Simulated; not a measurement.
# As2Cd4, a composed functional +U: a self-consistent calculation at fixed positions

Program: an electronic-structure code (development build), plane waves with its own PAW datasets. The cell is a known structure type with other elements put in, then strained and with its atoms displaced. It was generated, and needn't be a real material.

## Input

Lengths are in Å, energies in eV and positions fractional. Keys for the starting density, mixing and convergence are left out.

```yaml
crystal:
  lattice:
    - [4.356852, 0.054811, -0.00985]
    - [0.054811, 4.29877, -0.013728]
    - [-0.015451, -0.021535, 6.730793]
  atoms:
    - { symbol: As, position: [0.995177, 0.524698, 0.724254] }
    - { symbol: As, position: [0.460867, 0.991598, 0.273758] }
    - { symbol: Cd, position: [0.998755, 0.966578, 0.027389] }
    - { symbol: Cd, position: [0.504512, 0.485475, 0.999539] }
    - { symbol: Cd, position: [0.960139, 0.538139, 0.293347] }
    - { symbol: Cd, position: [0.46716, 0.974606, 0.690231] }
kpoints:
  mp_grid: { grid: [4, 4, 3], shift: [0.5, 0.0, 0.5] }
magnetization:
  spin_polarized: false
scf:
  occupations: { method: fermi_dirac, width: 0.0234 }
  lower_state_search: "off"
hamiltonian:
  pseudopotentials: { kind: paw }
  xc: { exchange: slater, correlation: lda }
  hubbard:
    projectors: all-electron-ortho-atomic
    sites: [{ species: Cd, l: d, u_eff: 5.35 }]
basis:
  ecutwfc: 420
```

## Result

- Free energy: -42017.2888 eV per cell, -7002.8815 eV per atom (its zero depends on the PAW datasets)
- Energy extrapolated to zero smearing: -42017.2860 eV per cell
- Valence electrons: 110
- k-points at the start of the run: 24
- Spin: not polarised

Electrons near each atom are the smooth valence density's integral over a sphere (radii in Å: As 1.40, Cd 1.40). The spheres may overlap, only waves up to 11 Å⁻¹ are summed, and the values aren't ionic charges.

| Atom | Electrons |
|---|---|
| As 1 | 13.92 |
| As 2 | 14.01 |
| Cd 3 | 18.93 |
| Cd 4 | 18.86 |
| Cd 5 | 18.82 |
| Cd 6 | 18.72 |

Eigenvalues of the Hubbard occupation matrices (for one spin):

- Cd 3 4d: 0.99 1.00 1.00 1.00 1.00
- Cd 4 4d: 1.00 1.00 1.00 1.00 1.00
- Cd 5 4d: 1.00 1.00 1.00 1.00 1.00
- Cd 6 4d: 1.00 1.00 1.00 1.00 1.00

Long-wave Fourier components of the smooth valence density, as its integral over the cell times exp(-iG·r), in electrons:

| h k l | d, Å | Re | Im |
|---|---|---|---|
| 0 0 1 | 6.731 | 20.3 | -3.68 |
| 1 0 0 | 4.356 | 0.21 | -1.30 |
| 0 1 0 | 4.298 | 0.09 | 10.8 |
| 1 0 -1 | 3.664 | -2.36 | 9.54 |
| 1 0 1 | 3.649 | 4.52 | -7.45 |
| 0 1 -1 | 3.633 | -2.53 | -3.76 |
| 0 1 1 | 3.612 | -1.26 | 2.79 |
| 0 0 2 | 3.365 | -15.4 | -7.44 |
| 1 1 0 | 3.099 | -19.4 | -2.97 |
| 1 -1 0 | 3.021 | -18.6 | -15.1 |
| 1 1 -1 | 2.823 | 35.3 | 6.72 |
| 1 1 1 | 2.807 | 36.5 | 4.26 |
| 1 -1 1 | 2.758 | 29.5 | -4.76 |
| 1 -1 -1 | 2.755 | 40.9 | 1.41 |

This state isn't known to be the ground state.
